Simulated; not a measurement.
# ZnLiS4P, r2SCAN: a self-consistent calculation at fixed positions

Program: an electronic-structure code (development build), plane waves with its own PAW datasets. The cell is a crystal's, with a point defect. It was generated, and needn't be a real material.

## Input

Lengths are in Å, energies in eV and positions fractional. Keys for the starting density, mixing and convergence are left out.

```yaml
crystal:
  lattice:
    - [-0.135269, 5.934203, 0.060956]
    - [5.74638, -0.135269, -0.144866]
    - [2.918081, 2.852119, -4.658555]
  atoms:
    - { symbol: Zn, position: [0.723772, 0.210345, 0.532096] }
    - { symbol: Li, position: [0.49775, 0.512659, 0.975346] }
    - { symbol: S, position: [0.420693, 0.948378, 0.720456] }
    - { symbol: S, position: [0.046286, 0.108282, 0.307218] }
    - { symbol: S, position: [0.836287, 0.316442, 0.721926] }
    - { symbol: S, position: [0.656818, 0.577377, 0.254177] }
    - { symbol: P, position: [0.977019, 0.005448, 0.004083] }
kpoints:
  mp_grid: { grid: [4, 4, 4], shift: [0.5, 0.5, 0.0] }
magnetization:
  spin_polarized: false
scf:
  occupations: { method: fermi_dirac }
  lower_state_search: "off"
hamiltonian:
  pseudopotentials: { kind: paw }
  xc: r2scan
basis:
  ecutwfc: 500
```

## Result

- Free energy: -7911.2885 eV per cell, -1130.1841 eV per atom (its zero depends on the PAW datasets)
- Energy extrapolated to zero smearing: -7911.2781 eV per cell
- Valence electrons: 44
- k-points at the start of the run: 32
- Spin: not polarised

Electrons near each atom are the smooth valence density's integral over a sphere (radii in Å: Zn 1.40, Li 1.40, S 1.32, P 1.39). The spheres may overlap, only waves up to 11 Å⁻¹ are summed, and the values aren't ionic charges.

| Atom | Electrons |
|---|---|
| Zn 1 | 13.34 |
| Li 2 | 2.64 |
| S 3 | 5.84 |
| S 4 | 5.30 |
| S 5 | 5.63 |
| S 6 | 5.32 |
| P 7 | 4.19 |

Long-wave Fourier components of the smooth valence density, as the integral over the cell of the density times exp(-iG·r), in electrons:

| h k l | d, Å | Re | Im |
|---|---|---|---|
| 1 0 0 | 5.030 | -0.63 | 14.6 |
| 0 1 1 | 4.982 | 0.90 | 14.3 |
| 1 0 1 | 4.945 | 0.27 | -13.2 |
| 0 1 0 | 4.768 | 5.20 | -12.9 |
| 0 0 1 | 4.612 | -7.75 | 2.45 |
| 1 -1 0 | 4.220 | -5.87 | 0.93 |
| 1 1 1 | 4.032 | -6.41 | -2.17 |
| 1 -1 -1 | 3.193 | 12.5 | 11.7 |
| 1 1 2 | 3.068 | 10.9 | 10.2 |
| 1 -1 1 | 3.039 | 11.4 | -11.9 |
| 1 1 0 | 3.003 | 12.4 | -5.36 |
| 2 0 1 | 2.964 | 2.78 | 0.73 |
| 0 2 1 | 2.868 | 3.45 | 1.02 |
| 0 1 2 | 2.767 | -1.88 | -6.46 |

This state isn't known to be the ground state.
